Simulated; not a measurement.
# Si4Nd2, PBE +U: a self-consistent calculation at fixed positions

Program: an electronic-structure code (development build), plane waves with its own PAW datasets. The cell is strained, with displaced atoms. It was generated, and needn't be a real material.

## Input

Lengths are in Å, energies in eV and positions fractional. Keys for the starting density, mixing and convergence are left out.

```yaml
crystal:
  lattice:
    - [0.028739, 4.096947, -0.003185]
    - [4.081502, 0.028739, -0.056609]
    - [2.148482, 2.068095, -6.98969]
  atoms:
    - { symbol: Si, position: [0.433759, 0.415054, 0.164859], spin: 0.0 }
    - { symbol: Si, position: [0.15223, 0.642074, 0.683151], spin: 0.0 }
    - { symbol: Si, position: [0.384909, 0.805665, 0.330482], spin: 0.0 }
    - { symbol: Si, position: [0.585144, 0.598406, 0.825148], spin: 0.0 }
    - { symbol: Nd, position: [0.00175, 0.011928, 0.001612], spin: 3.0 }
    - { symbol: Nd, position: [0.758198, 0.272362, 0.484104], spin: -3.0 }
kpoints:
  mp_grid: { grid: [5, 5, 3], shift: [0.0, 0.0, 0.5] }
magnetization:
  spin_polarized: true
scf:
  occupations: { method: fermi_dirac }
hamiltonian:
  pseudopotentials: { kind: paw }
  xc: pbe
  hubbard: { projectors: atomic, sites: [{ species: Nd, l: f, u_eff: 4.12 }] }
basis:
  ecutwfc: 420
```

## Result

- Free energy: -17206.9924 eV per cell, -2867.8321 eV per atom (its zero depends on the PAW datasets)
- Energy extrapolated to zero smearing: -17206.9447 eV per cell
- Valence electrons: 44
- k-points at the start of the run: 38
- Spin: collinear
- Total spin moment of the cell: about 0.0 μB

Electrons near each atom are the smooth valence density's integral over a sphere (radii in Å: Si 1.40, Nd 1.40). The spheres may overlap, only waves up to 11 Å⁻¹ are summed, and the values aren't ionic charges. The spin moments are the program's own, from other spheres that don't overlap.

| Atom | Electrons | Spin moment, μB |
|---|---|---|
| Si 1 | 3.67 | 0.00 |
| Si 2 | 3.66 | 0.00 |
| Si 3 | 3.65 | 0.00 |
| Si 4 | 3.69 | 0.00 |
| Nd 5 | 11.60 | 3.02 |
| Nd 6 | 11.60 | -3.02 |

Long-wave Fourier components of the smooth valence density, as its integral over the cell times exp(-iG·r), in electrons:

| h k l | d, Å | Re | Im |
|---|---|---|---|
| 0 0 1 | 6.958 | 0.29 | -1.10 |
| 0 1 1 | 3.944 | 6.01 | 4.81 |
| 1 0 1 | 3.931 | 6.48 | -5.20 |
| 1 0 0 | 3.929 | 5.36 | 5.93 |
| 0 1 0 | 3.887 | 3.61 | -5.75 |
| 0 0 2 | 3.479 | 11.7 | 1.45 |
| 0 1 2 | 3.106 | 7.14 | -7.75 |
| 1 0 2 | 3.072 | 5.83 | 6.18 |
| 1 0 -1 | 3.069 | 5.52 | -7.22 |
| 0 1 -1 | 3.023 | 8.20 | 5.99 |
| 1 1 1 | 2.911 | 0.01 | -0.20 |
| 1 -1 0 | 2.871 | 0.14 | 0.35 |
| 1 1 2 | 2.705 | 12.8 | -0.62 |
| 1 -1 -1 | 2.671 | 12.1 | 0.23 |

This state isn't known to be the ground state. An open f shell has many self-consistent states, and a run often ends in a higher one.
